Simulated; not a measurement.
# FeCo, LDA: a self-consistent calculation at fixed positions

Program: an electronic-structure code (development build), plane waves with its own PAW datasets. The cell is a known structure type with other elements put in, at an estimated volume. It was generated, and needn't be a real material.

## Input

Lengths are in Å, energies in eV and positions fractional. Keys for the starting density, mixing and convergence are left out.

```yaml
crystal:
  lattice:
    - [2.56411355, 0.0, 0.0]
    - [0.0, 2.56411355, 0.0]
    - [0.0, 0.0, 3.62620416]
  atoms:
    - { symbol: Fe, position: [0.0, 0.0, 0.0], spin: 3.57, spin_axis: [0.0, 0.0, 1.0] }
    - { symbol: Co, position: [0.5, 0.5, 0.5], spin: 2.68, spin_axis: [0.86603, 0.0, 0.5] }
kpoints:
  mp_grid: { grid: [7, 7, 5], shift: [0.5, 0.5, 0.5] }
magnetization:
  noncollinear: true
  spin_orbit: false
scf:
  occupations: { method: gaussian, width: 0.0521 }
hamiltonian:
  pseudopotentials: { kind: paw }
  xc: lda
basis:
  ecutwfc: 420
```

## Result

The moments were held by a constraint that the input above leaves out: spin_locking {"lock_directions": true}.

- Free energy: -9482.1883 eV per cell, -4741.0942 eV per atom (its zero depends on the PAW datasets)
- Energy extrapolated to zero smearing: -9482.1861 eV per cell
- Valence electrons: 33
- k-points at the start of the run: 30
- Spin: spinor wavefunctions
- Total spin moment of the cell: about (1.2, 0.0, 3.2) μB

Electrons near each atom are the smooth valence density's integral over a sphere (radii in Å: Fe 1.40, Co 1.39). The spheres may overlap, only waves up to 11 Å⁻¹ are summed, and the values aren't ionic charges. The spin moments are the program's own, under a smooth weight round each atom that overlaps its neighbours', so an atom can show some of a neighbour's spin and they needn't add up to the total.

| Atom | Electrons | Spin moment (x, y, z), μB |
|---|---|---|
| Fe 1 | 15.89 | 0.01, 0.00, 2.40 |
| Co 2 | 16.84 | 1.23, 0.00, 0.75 |

Long-wave Fourier components of the smooth valence density, as its integral over the cell times exp(-iG·r), in electrons:

| h k l | d, Å | Re | Im |
|---|---|---|---|
| 0 0 1 | 3.626 | -1.14 | 0.00 |
| 0 1 0 | 2.564 | -1.18 | 0.00 |
| 1 0 0 | 2.564 | -1.18 | 0.00 |
| 0 1 1 | 2.094 | 18.6 | 0.00 |
| 0 1 -1 | 2.094 | 18.6 | 0.00 |
| 1 0 1 | 2.094 | 18.6 | 0.00 |
| 1 0 -1 | 2.094 | 18.6 | 0.00 |
| 0 0 2 | 1.813 | 16.2 | 0.00 |
| 1 1 0 | 1.813 | 16.2 | 0.00 |
| 1 -1 0 | 1.813 | 16.2 | 0.00 |
| 1 1 1 | 1.622 | -1.15 | 0.00 |
| 1 1 -1 | 1.622 | -1.15 | 0.00 |
| 1 -1 1 | 1.622 | -1.15 | 0.00 |
| 1 -1 -1 | 1.622 | -1.15 | 0.00 |
